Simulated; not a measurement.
# NBrH4, a composed functional: a self-consistent calculation at fixed positions

Program: an electronic-structure code (development build), plane waves with its own PAW datasets. The cell is strained, with displaced atoms. It was generated, and needn't be a real material.

## Input

Lengths are in Å, energies in eV and positions fractional. Keys for the starting density, mixing and convergence are left out.

```yaml
crystal:
  lattice:
    - [3.952998, 0.041731, -0.026965]
    - [0.041731, 3.956867, 0.004263]
    - [-0.026965, 0.004263, 4.023158]
  atoms:
    - { symbol: "N", position: [0.003474, 0.994795, 0.001775] }
    - { symbol: Br, position: [0.509279, 0.495305, 0.505006] }
    - { symbol: H, position: [0.171168, 0.136721, 0.154658] }
    - { symbol: H, position: [0.171716, 0.87381, 0.865267] }
    - { symbol: H, position: [0.855227, 0.842692, 0.154701] }
    - { symbol: H, position: [0.868798, 0.14871, 0.847764] }
kpoints:
  mp_grid: { grid: [3, 3, 3], shift: [0, 0, 0] }
magnetization:
  spin_polarized: false
scf:
  occupations: { method: fermi_dirac, width: 0.0197 }
hamiltonian:
  pseudopotentials: { kind: paw }
  xc:
    exchange: pbe
    correlation: pbe
    exx: { coeff: 0.16, omega: 0.206 }
basis:
  ecutwfc: 420
```

## Result

The hybrid ran on the mesh above. Its free energy and density were then corrected to a 5×5×5 mesh, by adding the change that a PBE run showed between the two meshes.

- Free energy: -3234.9230 eV per cell, -539.1538 eV per atom (its zero depends on the PAW datasets)
- Valence electrons: 16
- k-points at the start of the run: 14
- Spin: not polarised

Electrons near each atom are the smooth valence density's integral over a sphere (radii in Å: N 1.02, Br 1.40, H 0.66). The spheres may overlap, only waves up to 11 Å⁻¹ are summed, and the values aren't ionic charges.

| Atom | Electrons |
|---|---|
| N 1 | 5.67 |
| Br 2 | 6.13 |
| H 3 | 0.86 |
| H 4 | 1.01 |
| H 5 | 0.87 |
| H 6 | 0.96 |

Long-wave Fourier components of the smooth valence density, as its integral over the cell times exp(-iG·r), in electrons:

| h k l | d, Å | Re | Im |
|---|---|---|---|
| 0 0 1 | 4.023 | 1.22 | 0.04 |
| 0 1 0 | 3.956 | 1.32 | -0.01 |
| 1 0 0 | 3.952 | 1.20 | 0.00 |
| 1 0 -1 | 2.838 | 6.61 | -0.23 |
| 1 1 0 | 2.826 | 6.55 | -0.24 |
| 0 1 1 | 2.824 | 6.70 | 0.10 |
| 0 1 -1 | 2.817 | 6.52 | 0.31 |
| 1 0 1 | 2.800 | 6.46 | -0.44 |
| 1 -1 0 | 2.767 | 6.42 | -0.53 |
| 1 1 -1 | 2.321 | 1.55 | -0.92 |
| 1 1 1 | 2.304 | 1.78 | 0.82 |
| 1 -1 -1 | 2.292 | 1.78 | 0.66 |
| 1 -1 1 | 2.268 | 1.56 | -0.91 |
| 0 0 2 | 2.011 | 2.62 | -0.04 |

This state isn't known to be the ground state.
